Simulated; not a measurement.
# Cd2In4Se8, a composed functional: a self-consistent calculation at fixed positions

Program: an electronic-structure code (development build), plane waves with its own PAW datasets. The cell is a known structure type with other elements put in, at an estimated volume, with no exact symmetry. It was generated, and needn't be a real material.

## Input

Lengths are in Å, energies in eV and positions fractional. Keys for the starting density, mixing and convergence are left out.

```yaml
crystal:
  lattice:
    - [0.03281796, 5.69723071, 5.73128064]
    - [5.54467781, 0.16701085, 5.59708774]
    - [5.69185766, 5.71021767, 0.019831]
  atoms:
    - { symbol: Cd, position: [0.965404, 0.007881, 0.015627] }
    - { symbol: Cd, position: [0.244385, 0.232578, 0.280954] }
    - { symbol: In, position: [0.616669, 0.627435, 0.617823] }
    - { symbol: In, position: [0.114285, 0.63379, 0.612296] }
    - { symbol: In, position: [0.624096, 0.616437, 0.121103] }
    - { symbol: In, position: [0.621098, 0.107792, 0.638512] }
    - { symbol: Se, position: [0.386383, 0.364888, 0.3974] }
    - { symbol: Se, position: [0.413876, 0.871348, 0.881145] }
    - { symbol: Se, position: [0.364943, 0.408095, 0.846868] }
    - { symbol: Se, position: [0.833767, 0.41048, 0.873064] }
    - { symbol: Se, position: [0.831525, 0.390432, 0.392398] }
    - { symbol: Se, position: [0.844204, 0.867907, 0.876871] }
    - { symbol: Se, position: [0.364786, 0.831643, 0.404927] }
    - { symbol: Se, position: [0.864727, 0.875676, 0.420507] }
kpoints:
  mp_grid: { grid: [3, 3, 3], shift: [0.5, 0.0, 0.0] }
magnetization:
  spin_polarized: false
scf:
  occupations: { method: fermi_dirac }
  lower_state_search: "off"
hamiltonian:
  pseudopotentials: { kind: paw }
  xc: { exchange: { pbe: 0.82, rpbe: 0.18 }, correlation: pbe }
basis:
  ecutwfc: 420
```

## Result

- Free energy: -82676.3121 eV per cell, -5905.4509 eV per atom (its zero depends on the PAW datasets)
- Energy extrapolated to zero smearing: -82676.3113 eV per cell
- Valence electrons: 220
- k-points at the start of the run: 14
- Spin: not polarised

Electrons near each atom are the smooth valence density's integral over a sphere (radii in Å: Cd 1.40, In 1.40, Se 1.40). The spheres may overlap, only waves up to 11 Å⁻¹ are summed, and the values aren't ionic charges.

| Atom | Electrons |
|---|---|
| Cd 1 | 18.71 |
| Cd 2 | 18.74 |
| In 3 | 11.47 |
| In 4 | 11.51 |
| In 5 | 11.54 |
| In 6 | 11.59 |
| Se 7 | 15.12 |
| Se 8 | 15.14 |
| Se 9 | 15.04 |
| Se 10 | 15.16 |
| Se 11 | 15.10 |
| Se 12 | 15.13 |
| Se 13 | 15.18 |
| Se 14 | 15.20 |

Long-wave Fourier components of the smooth valence density, as its integral over the cell times exp(-iG·r), in electrons:

| h k l | d, Å | Re | Im |
|---|---|---|---|
| 1 1 1 | 6.579 | -7.09 | -8.19 |
| 0 0 1 | 6.549 | -9.65 | 5.74 |
| 1 0 0 | 6.527 | -8.37 | 11.0 |
| 0 1 0 | 6.323 | -2.94 | 6.28 |
| 1 1 0 | 5.652 | 1.94 | 1.14 |
| 1 0 1 | 5.616 | -4.42 | 5.09 |
| 0 1 1 | 5.599 | -3.15 | -0.49 |
| 2 1 1 | 4.040 | 33.5 | 8.23 |
| 1 1 2 | 4.031 | 33.0 | -4.69 |
| 1 0 -1 | 4.020 | 31.1 | 14.5 |
| 1 2 1 | 3.937 | 31.9 | -12.9 |
| 0 1 -1 | 3.930 | 33.2 | 4.37 |
| 1 -1 0 | 3.902 | 32.7 | 2.71 |
| 2 1 0 | 3.439 | 24.1 | 31.7 |

This state isn't known to be the ground state.
